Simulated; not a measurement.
# SeRb2Cl6, a composed functional: a self-consistent calculation at fixed positions

Program: an electronic-structure code (development build), plane waves with its own PAW datasets. The cell is strained, with displaced atoms. It was generated, and needn't be a real material.

## Input

Lengths are in Å, energies in eV and positions fractional. Keys for the starting density, mixing and convergence are left out.

```yaml
crystal:
  lattice:
    - [-0.041236, 4.892218, 4.933028]
    - [4.96454, -0.031964, 4.923756]
    - [4.993402, 4.911808, -0.060826]
  atoms:
    - { symbol: Se, position: [0.004997, 0.995138, 0.024869] }
    - { symbol: Rb, position: [0.235898, 0.252715, 0.29022] }
    - { symbol: Rb, position: [0.794426, 0.758373, 0.747028] }
    - { symbol: Cl, position: [0.761826, 0.237976, 0.244766] }
    - { symbol: Cl, position: [0.180398, 0.772325, 0.259276] }
    - { symbol: Cl, position: [0.271851, 0.730002, 0.757179] }
    - { symbol: Cl, position: [0.734958, 0.229931, 0.74532] }
    - { symbol: Cl, position: [0.2704, 0.215045, 0.776048] }
    - { symbol: Cl, position: [0.755434, 0.750376, 0.254946] }
kpoints:
  mp_grid: { grid: [3, 3, 3], shift: [0.5, 0.0, 0.0] }
magnetization:
  spin_polarized: false
scf:
  occupations: { method: fermi_dirac }
  lower_state_search: "off"
hamiltonian:
  pseudopotentials: { kind: paw }
  xc: { exchange: r2scan, correlation: pbesol }
basis:
  ecutwfc: 500
```

## Result

- Free energy: -18583.1144 eV per cell, -2064.7905 eV per atom (its zero depends on the PAW datasets)
- Energy extrapolated to zero smearing: -18583.1144 eV per cell
- Valence electrons: 76
- k-points at the start of the run: 14
- Spin: not polarised

Electrons near each atom are the smooth valence density's integral over a sphere (radii in Å: Se 1.40, Rb 1.40, Cl 1.28). The spheres may overlap, only waves up to 11 Å⁻¹ are summed, and the values aren't ionic charges.

| Atom | Electrons |
|---|---|
| Se 1 | 15.07 |
| Rb 2 | 7.47 |
| Rb 3 | 7.47 |
| Cl 4 | 6.22 |
| Cl 5 | 6.42 |
| Cl 6 | 6.18 |
| Cl 7 | 6.22 |
| Cl 8 | 6.21 |
| Cl 9 | 6.21 |

Long-wave Fourier components of the smooth valence density, as the integral over the cell of the density times exp(-iG·r), in electrons:

| h k l | d, Å | Re | Im |
|---|---|---|---|
| 0 0 1 | 5.767 | 12.6 | -1.63 |
| 1 0 0 | 5.737 | 17.4 | 0.11 |
| 0 1 0 | 5.723 | 16.7 | 0.43 |
| 1 1 1 | 5.674 | 13.2 | -1.53 |
| 0 1 1 | 4.999 | 11.3 | -0.84 |
| 1 1 0 | 4.958 | 11.3 | 4.06 |
| 1 0 1 | 4.918 | 11.5 | -5.61 |
| 1 0 -1 | 3.546 | 11.9 | 4.62 |
| 1 -1 0 | 3.510 | 13.4 | -3.29 |
| 0 1 -1 | 3.510 | 12.8 | 2.07 |
| 1 1 2 | 3.501 | 11.8 | -10.3 |
| 1 2 1 | 3.496 | 12.2 | -3.33 |
| 2 1 1 | 3.474 | 13.0 | -9.12 |
| 0 1 2 | 3.020 | 10.5 | -3.48 |

This state isn't known to be the ground state.
